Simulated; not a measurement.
# YNi2Si2, PBE: a self-consistent calculation at fixed positions

Program: an electronic-structure code (development build), plane waves with its own PAW datasets. The cell is a known structure type with other elements put in, at an estimated volume. It was generated, and needn't be a real material.

## Input

Lengths are in Å, energies in eV and positions fractional. Keys for the starting density, mixing and convergence are left out.

```yaml
crystal:
  lattice:
    - [0.0, 3.978436, 0.0]
    - [3.978436, 0.0, 0.0]
    - [1.989218, 1.989218, -4.570988]
  atoms:
    - { symbol: "Y", position: [0.0, 0.0, 0.0] }
    - { symbol: Ni, position: [0.75, 0.25, 0.5] }
    - { symbol: Ni, position: [0.25, 0.75, 0.5] }
    - { symbol: Si, position: [0.375, 0.375, 0.25] }
    - { symbol: Si, position: [0.625, 0.625, 0.75] }
kpoints:
  mp_grid: { grid: [5, 5, 4], shift: [0.0, 0.0, 0.0] }
magnetization:
  spin_polarized: false
scf:
  occupations: { method: gaussian, width: 0.0322 }
  lower_state_search: "off"
hamiltonian:
  pseudopotentials: { kind: paw }
  xc: pbe
basis:
  ecutwfc: 420
```

## Result

- Free energy: -16803.9154 eV per cell, -3360.7831 eV per atom (its zero depends on the PAW datasets)
- Energy extrapolated to zero smearing: -16803.9148 eV per cell
- Valence electrons: 55
- k-points at the start of the run: 33
- Spin: not polarised

Electrons near each atom are the smooth valence density's integral over a sphere (radii in Å: Y 1.40, Ni 1.38, Si 1.40). The spheres may overlap, only waves up to 11 Å⁻¹ are summed, and the values aren't ionic charges.

| Atom | Electrons |
|---|---|
| Y 1 | 8.98 |
| Ni 2 | 18.09 |
| Ni 3 | 18.09 |
| Si 4 | 3.89 |
| Si 5 | 3.89 |

Long-wave Fourier components of the smooth valence density, as its integral over the cell times exp(-iG·r), in electrons:

| h k l | d, Å | Re | Im |
|---|---|---|---|
| 0 0 1 | 4.571 | -23.9 | 0.00 |
| 0 1 0 | 3.648 | 4.00 | 0.00 |
| 0 1 1 | 3.648 | 3.99 | 0.00 |
| 1 0 0 | 3.648 | 4.00 | 0.00 |
| 1 0 1 | 3.648 | 3.99 | 0.00 |
| 1 1 1 | 2.813 | -19.8 | 0.00 |
| 1 -1 0 | 2.813 | -19.8 | 0.00 |
| 0 1 2 | 2.419 | 4.56 | 0.00 |
| 0 1 -1 | 2.419 | 4.57 | 0.00 |
| 1 0 2 | 2.419 | 4.56 | 0.00 |
| 1 0 -1 | 2.419 | 4.57 | 0.00 |
| 1 1 0 | 2.396 | 27.8 | 0.00 |
| 1 1 2 | 2.396 | 27.8 | 0.00 |
| 1 -1 1 | 2.396 | 27.8 | 0.00 |

This state isn't known to be the ground state.
